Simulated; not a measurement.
# Fe8Li8As7Sb, r2SCAN: a self-consistent calculation at fixed positions

Program: an electronic-structure code (development build), plane waves with its own PAW datasets. The cell is a crystal's, with a point defect. It was generated, and needn't be a real material.

## Input

Lengths are in Å, energies in eV and positions fractional. Keys for the starting density, mixing and convergence are left out.

```yaml
crystal:
  lattice:
    - [3.832059, 0.033657, -6.418815]
    - [0.063263, 7.704487, -0.002409]
    - [3.744583, 0.029606, 6.36679]
  atoms:
    - { symbol: Fe, position: [0.033946, 0.986339, 0.01497] }
    - { symbol: Fe, position: [0.953806, 0.497861, 0.018305] }
    - { symbol: Fe, position: [0.512193, 0.027383, 0.528437] }
    - { symbol: Fe, position: [0.519472, 0.50491, 0.509866] }
    - { symbol: Fe, position: [0.228366, 0.263283, 0.225647] }
    - { symbol: Fe, position: [0.232285, 0.755309, 0.209394] }
    - { symbol: Fe, position: [0.711631, 0.263675, 0.724022] }
    - { symbol: Fe, position: [0.754634, 0.745523, 0.760878] }
    - { symbol: Li, position: [0.399037, 0.990241, 0.165613] }
    - { symbol: Li, position: [0.367719, 0.523023, 0.130524] }
    - { symbol: Li, position: [0.882892, 0.011336, 0.614778] }
    - { symbol: Li, position: [0.890259, 0.493149, 0.597895] }
    - { symbol: Li, position: [0.372538, 0.279969, 0.621343] }
    - { symbol: Li, position: [0.356306, 0.760666, 0.60935] }
    - { symbol: Li, position: [0.852943, 0.27117, 0.088765] }
    - { symbol: Li, position: [0.860024, 0.768609, 0.124814] }
    - { symbol: As, position: [0.143965, 0.988225, 0.35716] }
    - { symbol: As, position: [0.149127, 0.510106, 0.384605] }
    - { symbol: Sb, position: [0.638341, 0.027291, 0.89035] }
    - { symbol: As, position: [0.623564, 0.523981, 0.894851] }
    - { symbol: As, position: [0.109289, 0.260245, 0.875775] }
    - { symbol: As, position: [0.108206, 0.782603, 0.874314] }
    - { symbol: As, position: [0.646369, 0.226751, 0.375454] }
    - { symbol: As, position: [0.58865, 0.786498, 0.374925] }
kpoints:
  mp_grid: { grid: [3, 3, 3], shift: [0.5, 0.5, 0.5] }
magnetization:
  spin_polarized: false
scf:
  occupations: { method: fermi_dirac, width: 0.0652 }
  lower_state_search: "off"
hamiltonian:
  pseudopotentials: { kind: paw }
  xc: r2scan
basis:
  ecutwfc: 500
```

## Result

- Free energy: -78077.9147 eV per cell, -3253.2464 eV per atom (its zero depends on the PAW datasets)
- Energy extrapolated to zero smearing: -78077.7782 eV per cell
- Valence electrons: 272
- k-points at the start of the run: 14
- Spin: not polarised

Electrons near each atom are the smooth valence density's integral over a sphere (radii in Å: Fe 1.40, Li 1.40, As 1.40, Sb 1.40). The spheres may overlap, only waves up to 11 Å⁻¹ are summed, and the values aren't ionic charges.

| Atom | Electrons |
|---|---|
| Fe 1 | 16.45 |
| Fe 2 | 16.06 |
| Fe 3 | 16.21 |
| Fe 4 | 15.81 |
| Fe 5 | 15.87 |
| Fe 6 | 16.35 |
| Fe 7 | 16.12 |
| Fe 8 | 15.92 |
| Li 9 | 3.49 |
| Li 10 | 2.99 |
| Li 11 | 3.03 |
| Li 12 | 2.76 |
| Li 13 | 3.19 |
| Li 14 | 2.99 |
| Li 15 | 3.49 |
| Li 16 | 3.13 |
| As 17 | 14.38 |
| As 18 | 14.29 |
| Sb 19 | 13.45 |
| As 20 | 14.36 |
| As 21 | 14.18 |
| As 22 | 14.60 |
| As 23 | 14.15 |
| As 24 | 14.34 |

Long-wave Fourier components of the smooth valence density, as the integral over the cell of the density times exp(-iG·r), in electrons:

| h k l | d, Å | Re | Im |
|---|---|---|---|
| 0 1 0 | 7.704 | 3.67 | 0.55 |
| 1 0 0 | 6.557 | -0.81 | 2.72 |
| 0 0 1 | 6.478 | 6.13 | -2.79 |
| 1 0 -1 | 6.392 | 122 | 3.77 |
| 1 1 0 | 5.029 | 5.50 | -1.46 |
| 0 1 1 | 4.993 | 1.57 | 3.16 |
| 1 -1 0 | 4.958 | -6.02 | -9.58 |
| 0 1 -1 | 4.925 | -3.46 | 9.43 |
| 1 1 -1 | 4.920 | 3.50 | -9.77 |
| 1 -1 -1 | 4.918 | 1.88 | -16.0 |
| 0 2 0 | 3.852 | 0.04 | 4.73 |
| 1 0 1 | 3.788 | 2.01 | -8.12 |
| 2 0 -1 | 3.736 | -1.18 | -3.26 |
| 1 0 -2 | 3.693 | 2.49 | 7.19 |

This state isn't known to be the ground state. Spin polarisation was switched off, and a magnetic state may lie much lower.
